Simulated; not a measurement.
# Te2SbH, r2SCAN with spin-orbit coupling: a self-consistent calculation at fixed positions

Program: an electronic-structure code (development build), plane waves with its own PAW datasets. The cell is a known structure type with other elements put in, at an estimated volume. It was generated, and needn't be a real material.

## Input

Lengths are in Å, energies in eV and positions fractional. Keys for the starting density, mixing and convergence are left out.

```yaml
crystal:
  lattice:
    - [2.074982, 3.593972, 0.0]
    - [-2.074982, 3.593972, 0.0]
    - [0.0, -2.395978, 7.28487]
  atoms:
    - { symbol: Te, position: [0.243, 0.243, 0.729] }
    - { symbol: Te, position: [0.757, 0.757, 0.271] }
    - { symbol: Sb, position: [0.5, 0.5, 0.5] }
    - { symbol: H, position: [0.0, 0.0, 0.0] }
kpoints:
  mp_grid: { grid: [5, 5, 3], shift: [0.5, 0.5, 0.0] }
magnetization:
  noncollinear: true
  spin_orbit: true
scf:
  occupations: { method: fermi_dirac }
hamiltonian:
  pseudopotentials: { kind: paw_fr }
  xc: r2scan
basis:
  ecutwfc: 500
```

## Result

- Free energy: -20468.8723 eV per cell, -5117.2181 eV per atom (its zero depends on the PAW datasets)
- Energy extrapolated to zero smearing: -20468.8317 eV per cell
- Valence electrons: 48
- k-points at the start of the run: 24
- Spin: spinor wavefunctions, with every site's spin moment under 0.01 μB

Electrons near each atom are the smooth valence density's integral over a sphere (radii in Å: Te 1.40, Sb 1.40, H 0.66). The spheres may overlap, only waves up to 11 Å⁻¹ are summed, and the values aren't ionic charges.

| Atom | Electrons |
|---|---|
| Te 1 | 14.05 |
| Te 2 | 14.05 |
| Sb 3 | 13.06 |
| H 4 | 0.45 |

Long-wave Fourier components of the smooth valence density, as its integral over the cell times exp(-iG·r), in electrons:

| h k l | d, Å | Re | Im |
|---|---|---|---|
| 0 0 1 | 7.285 | -16.1 | 0.00 |
| 0 0 2 | 3.642 | -10.0 | 0.00 |
| 1 0 0 | 3.546 | -8.30 | 0.00 |
| 0 1 0 | 3.546 | -8.30 | 0.00 |
| 1 1 -1 | 3.546 | -8.29 | 0.00 |
| 1 0 -1 | 3.414 | -10.3 | 0.00 |
| 0 1 -1 | 3.414 | -10.3 | 0.00 |
| 1 1 0 | 3.414 | -10.3 | 0.00 |
| 1 0 1 | 3.003 | 27.9 | 0.00 |
| 0 1 1 | 3.003 | 27.9 | 0.00 |
| 1 1 -2 | 3.003 | 27.9 | 0.00 |
| 0 1 -2 | 2.776 | -3.82 | 0.00 |
| 1 0 -2 | 2.776 | -3.82 | 0.00 |
| 1 1 1 | 2.776 | -3.82 | 0.00 |

A later search on this cell and these settings reached a state 38 meV per atom lower, so the state above isn't the ground state.
